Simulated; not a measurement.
# HgTb3, PBE: a self-consistent calculation at fixed positions

Program: an electronic-structure code (development build), plane waves with its own PAW datasets. The cell is a known structure type with other elements put in, at an estimated volume. It was generated, and needn't be a real material.

## Input

Lengths are in Å, energies in eV and positions fractional. Keys for the starting density, mixing and convergence are left out.

```yaml
crystal:
  lattice:
    - [4.968642, 0.0, 0.0]
    - [0.0, 4.968642, 0.0]
    - [0.0, 0.0, 4.968642]
  atoms:
    - { symbol: Hg, position: [0.0, 0.0, 0.0] }
    - { symbol: Tb, position: [0.0, 0.5, 0.5] }
    - { symbol: Tb, position: [0.5, 0.0, 0.5] }
    - { symbol: Tb, position: [0.5, 0.5, 0.0] }
kpoints:
  mp_grid: { grid: [4, 4, 4], shift: [0.0, 0.0, 0.0] }
magnetization:
  spin_polarized: false
scf:
  occupations: { method: fermi_dirac }
  lower_state_search: "off"
hamiltonian:
  pseudopotentials: { kind: paw }
  xc: pbe
basis:
  ecutwfc: 420
```

## Result

- Free energy: -43630.6979 eV per cell, -10907.6745 eV per atom (its zero depends on the PAW datasets)
- Energy extrapolated to zero smearing: -43629.4795 eV per cell
- Valence electrons: 77
- k-points at the start of the run: 10
- Spin: not polarised

Electrons near each atom are the smooth valence density's integral over a sphere (radii in Å: Hg 1.40, Tb 1.40). The spheres may overlap, only waves up to 11 Å⁻¹ are summed, and the values aren't ionic charges.

| Atom | Electrons |
|---|---|
| Hg 1 | 18.58 |
| Tb 2 | 16.87 |
| Tb 3 | 16.87 |
| Tb 4 | 16.87 |

Long-wave Fourier components of the smooth valence density, as its integral over the cell times exp(-iG·r), in electrons:

| h k l | d, Å | Re | Im |
|---|---|---|---|
| 0 0 1 | 4.969 | 1.28 | 0.00 |
| 0 1 0 | 4.969 | 1.28 | 0.00 |
| 1 0 0 | 4.969 | 1.28 | 0.00 |
| 0 1 1 | 3.513 | 1.18 | 0.00 |
| 0 1 -1 | 3.513 | 1.18 | 0.00 |
| 1 0 1 | 3.513 | 1.18 | 0.00 |
| 1 0 -1 | 3.513 | 1.18 | 0.00 |
| 1 1 0 | 3.513 | 1.18 | 0.00 |
| 1 -1 0 | 3.513 | 1.18 | 0.00 |
| 1 1 1 | 2.869 | 45.7 | 0.00 |
| 1 1 -1 | 2.869 | 45.7 | 0.00 |
| 1 -1 1 | 2.869 | 45.7 | 0.00 |
| 1 -1 -1 | 2.869 | 45.7 | 0.00 |
| 0 0 2 | 2.484 | 40.2 | 0.00 |

This state isn't known to be the ground state.
